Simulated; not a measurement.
# S8P8, PBEsol: a self-consistent calculation at fixed positions

Program: an electronic-structure code (development build), plane waves with its own PAW datasets. The cell matches entry 2106562 of the Crystallography Open Database, at 1.035 times its volume per atom.

## Input

Lengths are in Å, energies in eV and positions fractional. Keys for the starting density, mixing and convergence are left out.

```yaml
crystal:
  lattice:
    - [4.942086, 4.575894, 0.0]
    - [4.942086, -4.575894, 0.0]
    - [1.940529, 0.0, -8.631864]
  atoms:
    - { symbol: S, position: [0.538, 0.462, 0.25] }
    - { symbol: S, position: [0.462, 0.538, 0.75] }
    - { symbol: P, position: [0.5362, 0.764, 0.13] }
    - { symbol: P, position: [0.236, 0.4638, 0.37] }
    - { symbol: P, position: [0.4638, 0.236, 0.87] }
    - { symbol: P, position: [0.764, 0.5362, 0.63] }
    - { symbol: S, position: [0.0508, 0.9492, 0.25] }
    - { symbol: S, position: [0.9492, 0.0508, 0.75] }
    - { symbol: S, position: [0.4905, 0.9015, 0.3343] }
    - { symbol: S, position: [0.0985, 0.5095, 0.1657] }
    - { symbol: S, position: [0.5095, 0.0985, 0.6657] }
    - { symbol: S, position: [0.9015, 0.4905, 0.8343] }
    - { symbol: P, position: [0.2007, 0.7959, 0.4334] }
    - { symbol: P, position: [0.2041, 0.7993, 0.0666] }
    - { symbol: P, position: [0.7993, 0.2041, 0.5666] }
    - { symbol: P, position: [0.7959, 0.2007, 0.9334] }
kpoints:
  mp_grid: { grid: [3, 3, 2], shift: [0.0, 0.0, 0.5] }
magnetization:
  spin_polarized: false
scf:
  occupations: { method: fermi_dirac, width: 0.0239 }
  lower_state_search: "off"
hamiltonian:
  pseudopotentials: { kind: paw }
  xc: pbesol
basis:
  ecutwfc: 420
```

## Result

- Free energy: -13001.5258 eV per cell, -812.5954 eV per atom (its zero depends on the PAW datasets)
- Energy extrapolated to zero smearing: -13001.5258 eV per cell
- Valence electrons: 88
- k-points at the start of the run: 6
- Spin: not polarised

Electrons near each atom are the smooth valence density's integral over a sphere (radii in Å: S 1.32, P 1.39). The spheres may overlap, only waves up to 11 Å⁻¹ are summed, and the values aren't ionic charges.

| Atom | Electrons |
|---|---|
| S 1 | 5.43 |
| S 2 | 5.43 |
| P 3 | 4.69 |
| P 4 | 4.69 |
| P 5 | 4.69 |
| P 6 | 4.69 |
| S 7 | 5.44 |
| S 8 | 5.44 |
| S 9 | 5.44 |
| S 10 | 5.44 |
| S 11 | 5.44 |
| S 12 | 5.44 |
| P 13 | 4.70 |
| P 14 | 4.70 |
| P 15 | 4.70 |
| P 16 | 4.70 |

Long-wave Fourier components of the smooth valence density, as its integral over the cell times exp(-iG·r), in electrons:

| h k l | d, Å | Re | Im |
|---|---|---|---|
| 0 1 0 | 6.638 | -4.39 | 0.00 |
| 1 0 0 | 6.638 | -4.39 | 0.00 |
| 0 1 1 | 5.694 | 12.6 | 0.00 |
| 1 0 1 | 5.694 | -12.6 | 0.00 |
| 0 1 -1 | 4.916 | -17.4 | 0.00 |
| 1 0 -1 | 4.916 | 17.4 | 0.00 |
| 1 1 0 | 4.822 | 12.7 | 0.00 |
| 1 -1 0 | 4.576 | -8.36 | 0.00 |
| 0 0 2 | 4.316 | -16.7 | 0.00 |
| 1 -1 1 | 4.043 | 4.27 | 0.00 |
| 1 -1 -1 | 4.043 | -4.27 | 0.00 |
| 0 1 2 | 3.897 | 6.05 | 0.00 |
| 1 0 2 | 3.897 | 6.05 | 0.00 |
| 1 1 2 | 3.636 | -3.36 | 0.00 |

This state isn't known to be the ground state.
